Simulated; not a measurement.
# Ba2VClO2, a composed functional: a self-consistent calculation at fixed positions

Program: an electronic-structure code (development build), plane waves with its own PAW datasets. The cell is a known structure type with other elements put in, at an estimated volume. It was generated, and needn't be a real material.

## Input

Lengths are in Å, energies in eV and positions fractional. Keys for the starting density, mixing and convergence are left out.

```yaml
crystal:
  lattice:
    - [2.136858, 3.701144, 0.0]
    - [-2.136858, 3.701144, 0.0]
    - [0.0, -2.467429, 9.54503]
  atoms:
    - { symbol: Ba, position: [0.255, 0.255, 0.765], spin: 0.0 }
    - { symbol: Ba, position: [0.745, 0.745, 0.235], spin: 0.0 }
    - { symbol: V, position: [0.5, 0.5, 0.5], spin: 2.0 }
    - { symbol: Cl, position: [0.0, 0.0, 0.0], spin: 0.0 }
    - { symbol: O, position: [0.437, 0.437, 0.311], spin: 0.0 }
    - { symbol: O, position: [0.563, 0.563, 0.689], spin: 0.0 }
kpoints:
  mp_grid: { grid: [3, 3, 1], shift: [0, 0, 0] }
magnetization:
  spin_polarized: true
scf:
  occupations: { method: fermi_dirac }
hamiltonian:
  pseudopotentials: { kind: paw }
  xc:
    exchange: pbe
    correlation: pbe
    exx: { coeff: 0.123, omega: 0.32 }
basis:
  ecutwfc: 420
```

## Result

The hybrid ran on the mesh above. Its free energy and density were then corrected to a 5×5×2 mesh, by adding the change that a PBE run showed between the two meshes.

- Free energy: -17038.1845 eV per cell, -2839.6974 eV per atom (its zero depends on the PAW datasets)
- Valence electrons: 52
- k-points at the start of the run: 4
- Spin: collinear
- Total spin moment of the cell: about 1.8 μB

Electrons near each atom are the smooth valence density's integral over a sphere (radii in Å: Ba 1.40, V 1.40, Cl 1.28, O 0.95). The spheres may overlap, only waves up to 11 Å⁻¹ are summed, and the values aren't ionic charges. The spin moments are the program's own, from other spheres that don't overlap.

| Atom | Electrons | Spin moment, μB |
|---|---|---|
| Ba 1 | 7.41 | 0.00 |
| Ba 2 | 7.41 | 0.00 |
| V 3 | 12.74 | 1.36 |
| Cl 4 | 6.24 | 0.00 |
| O 5 | 5.74 | -0.06 |
| O 6 | 5.74 | -0.06 |

Long-wave Fourier components of the smooth valence density, as its integral over the cell times exp(-iG·r), in electrons:

| h k l | d, Å | Re | Im |
|---|---|---|---|
| 0 0 1 | 9.545 | -8.60 | 0.00 |
| 0 0 2 | 4.772 | -3.95 | 0.00 |
| 1 0 0 | 3.671 | -14.5 | 0.00 |
| 0 1 0 | 3.671 | -14.5 | 0.00 |
| 1 1 -1 | 3.671 | -14.5 | 0.00 |
| 1 0 -1 | 3.583 | 11.5 | 0.00 |
| 0 1 -1 | 3.583 | 11.5 | 0.00 |
| 1 1 0 | 3.583 | 11.5 | 0.00 |
| 1 0 1 | 3.288 | 20.6 | 0.00 |
| 0 1 1 | 3.288 | 20.6 | 0.00 |
| 1 1 -2 | 3.288 | 20.6 | 0.00 |
| 0 0 3 | 3.182 | 1.47 | 0.00 |
| 1 0 -2 | 3.108 | -2.09 | 0.00 |
| 0 1 -2 | 3.108 | -2.09 | 0.00 |

This state isn't known to be the ground state.
